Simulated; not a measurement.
# Zr3S3Ca2B2Rh4, a composed functional: a self-consistent calculation at fixed positions

Program: an electronic-structure code (development build), plane waves with its own PAW datasets. The cell is a stack of two films. It was generated, and needn't be a real material.

## Input

Lengths are in Å, energies in eV and positions fractional. Keys for the starting density, mixing and convergence are left out.

```yaml
crystal:
  lattice:
    - [3.931027, 0.044192, -0.041637]
    - [2.003784, 3.373018, -0.016898]
    - [-0.20762, 0.022575, 18.863766]
  atoms:
    - { symbol: Zr, position: [0.978627, 0.37716, 0.039617] }
    - { symbol: Zr, position: [0.315527, 0.718323, 0.197217] }
    - { symbol: Zr, position: [0.611677, 0.051153, 0.35845] }
    - { symbol: S, position: [0.640797, 0.037703, 0.122375] }
    - { symbol: S, position: [0.978769, 0.365298, 0.281815] }
    - { symbol: S, position: [0.305358, 0.708698, 0.443507] }
    - { symbol: Ca, position: [0.705179, 0.730953, 0.538268] }
    - { symbol: Ca, position: [0.042519, 0.037453, 0.791522] }
    - { symbol: B, position: [0.333357, 0.405646, 0.914979] }
    - { symbol: B, position: [0.377166, 0.367339, 0.663928] }
    - { symbol: Rh, position: [0.700314, 0.724989, 0.89536] }
    - { symbol: Rh, position: [0.044154, 0.036489, 0.638774] }
    - { symbol: Rh, position: [0.711296, 0.723904, 0.685327] }
    - { symbol: Rh, position: [0.027089, 0.040296, 0.930345] }
kpoints:
  mp_grid: { grid: [5, 5, 1], shift: [0.5, 0.0, 0.0] }
magnetization:
  spin_polarized: false
scf:
  occupations: { method: methfessel_paxton, width: 0.1255 }
  lower_state_search: "off"
hamiltonian:
  pseudopotentials: { kind: paw }
  xc: { exchange: { rpbe: 0.11, slater: 0.89 }, correlation: vwn5 }
total_charge: 1
basis:
  ecutwfc: 420
```

## Result

- Free energy: -43992.9121 eV per cell, -3142.3509 eV per atom (its zero depends on the PAW datasets)
- Energy extrapolated to zero smearing: -43992.9110 eV per cell
- Valence electrons: 147
- k-points at the start of the run: 13
- Spin: not polarised

Electrons near each atom are the smooth valence density's integral over a sphere (radii in Å: Zr 1.40, S 1.32, Ca 1.40, B 1.15, Rh 1.40). The spheres may overlap, only waves up to 11 Å⁻¹ are summed, and the values aren't ionic charges.

| Atom | Electrons |
|---|---|
| Zr 1 | 10.02 |
| Zr 2 | 9.93 |
| Zr 3 | 9.88 |
| S 4 | 5.48 |
| S 5 | 5.47 |
| S 6 | 5.39 |
| Ca 7 | 8.68 |
| Ca 8 | 8.62 |
| B 9 | 2.82 |
| B 10 | 2.72 |
| Rh 11 | 16.88 |
| Rh 12 | 16.69 |
| Rh 13 | 16.71 |
| Rh 14 | 17.06 |

Long-wave Fourier components of the smooth valence density, as its integral over the cell times exp(-iG·r), in electrons:

| h k l | d, Å | Re | Im |
|---|---|---|---|
| 0 0 1 | 18.860 | 10.4 | 26.5 |
| 0 0 2 | 9.430 | -1.21 | -0.33 |
| 0 0 3 | 6.287 | 20.3 | 23.5 |
| 0 0 4 | 4.715 | -24.5 | 28.6 |
| 0 0 5 | 3.772 | -18.1 | -4.14 |
| 1 1 0 | 3.424 | -1.74 | -24.0 |
| 1 1 -1 | 3.379 | -13.7 | -6.19 |
| 1 1 1 | 3.358 | 18.8 | -8.27 |
| 1 0 0 | 3.357 | 17.6 | 18.0 |
| 0 1 0 | 3.350 | 22.2 | 20.0 |
| 1 0 -1 | 3.316 | 25.4 | -17.7 |
| 0 1 1 | 3.300 | -13.0 | 5.54 |
| 0 1 -1 | 3.297 | 9.50 | -19.0 |
| 1 0 1 | 3.293 | -1.09 | 14.5 |

This state isn't known to be the ground state.
